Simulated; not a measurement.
# In8Ce2Ir, PBE: a self-consistent calculation at fixed positions

Program: an electronic-structure code (development build), plane waves with its own PAW datasets. The cell is a crystal's, with a point defect. It was generated, and needn't be a real material.

## Input

Lengths are in Å, energies in eV and positions fractional. Keys for the starting density, mixing and convergence are left out.

```yaml
crystal:
  lattice:
    - [4.68935, 0.030865, 0.02135]
    - [0.030865, 4.649598, -0.036219]
    - [0.055739, -0.09456, 12.215969]
  atoms:
    - { symbol: In, position: [0.003251, 0.996563, 0.500702] }
    - { symbol: Ce, position: [0.003365, 0.99838, 0.805142] }
    - { symbol: Ce, position: [0.002667, 0.985627, 0.199589] }
    - { symbol: In, position: [0.506088, 0.985556, 0.995613] }
    - { symbol: In, position: [0.994024, 0.49402, 0.000627] }
    - { symbol: In, position: [0.999424, 0.50232, 0.622695] }
    - { symbol: In, position: [0.499261, 0.001926, 0.615365] }
    - { symbol: In, position: [0.005437, 0.502373, 0.376241] }
    - { symbol: In, position: [0.510062, 0.01793, 0.376092] }
    - { symbol: In, position: [0.517633, 0.50761, 0.79918] }
    - { symbol: Ir, position: [0.5034, 0.490219, 0.192905] }
kpoints:
  mp_grid: { grid: [4, 4, 2], shift: [0.0, 0.5, 0.5] }
magnetization:
  spin_polarized: false
scf:
  occupations: { method: fermi_dirac }
  lower_state_search: "off"
hamiltonian:
  pseudopotentials: { kind: paw }
  xc: pbe
basis:
  ecutwfc: 420
```

## Result

- Free energy: -69869.7301 eV per cell, -6351.7936 eV per atom (its zero depends on the PAW datasets)
- Energy extrapolated to zero smearing: -69869.4650 eV per cell
- Valence electrons: 145
- k-points at the start of the run: 16
- Spin: not polarised

Electrons near each atom are the smooth valence density's integral over a sphere (radii in Å: In 1.40, Ce 1.40, Ir 1.40). The spheres may overlap, only waves up to 11 Å⁻¹ are summed, and the values aren't ionic charges.

| Atom | Electrons |
|---|---|
| In 1 | 11.85 |
| Ce 2 | 9.40 |
| Ce 3 | 9.32 |
| In 4 | 11.42 |
| In 5 | 11.42 |
| In 6 | 11.62 |
| In 7 | 11.62 |
| In 8 | 11.58 |
| In 9 | 11.58 |
| In 10 | 11.49 |
| Ir 11 | 15.59 |

Long-wave Fourier components of the smooth valence density, as its integral over the cell times exp(-iG·r), in electrons:

| h k l | d, Å | Re | Im |
|---|---|---|---|
| 0 0 1 | 12.214 | -6.68 | -3.80 |
| 0 0 2 | 6.107 | 0.45 | -2.36 |
| 1 0 0 | 4.689 | 2.11 | 1.96 |
| 0 1 0 | 4.649 | 1.90 | 0.23 |
| 1 0 1 | 4.391 | -12.8 | 4.14 |
| 0 1 -1 | 4.368 | -11.5 | -1.95 |
| 1 0 -1 | 4.364 | -11.7 | -1.96 |
| 0 1 1 | 4.322 | -14.2 | 4.03 |
| 0 0 3 | 4.072 | 3.98 | 2.77 |
| 1 0 2 | 3.736 | 13.9 | 2.02 |
| 0 1 -2 | 3.727 | 15.8 | -3.17 |
| 1 0 -2 | 3.703 | 15.3 | -2.66 |
| 0 1 2 | 3.672 | 16.5 | 3.79 |
| 1 1 0 | 3.324 | -11.3 | 0.44 |

This state isn't known to be the ground state.
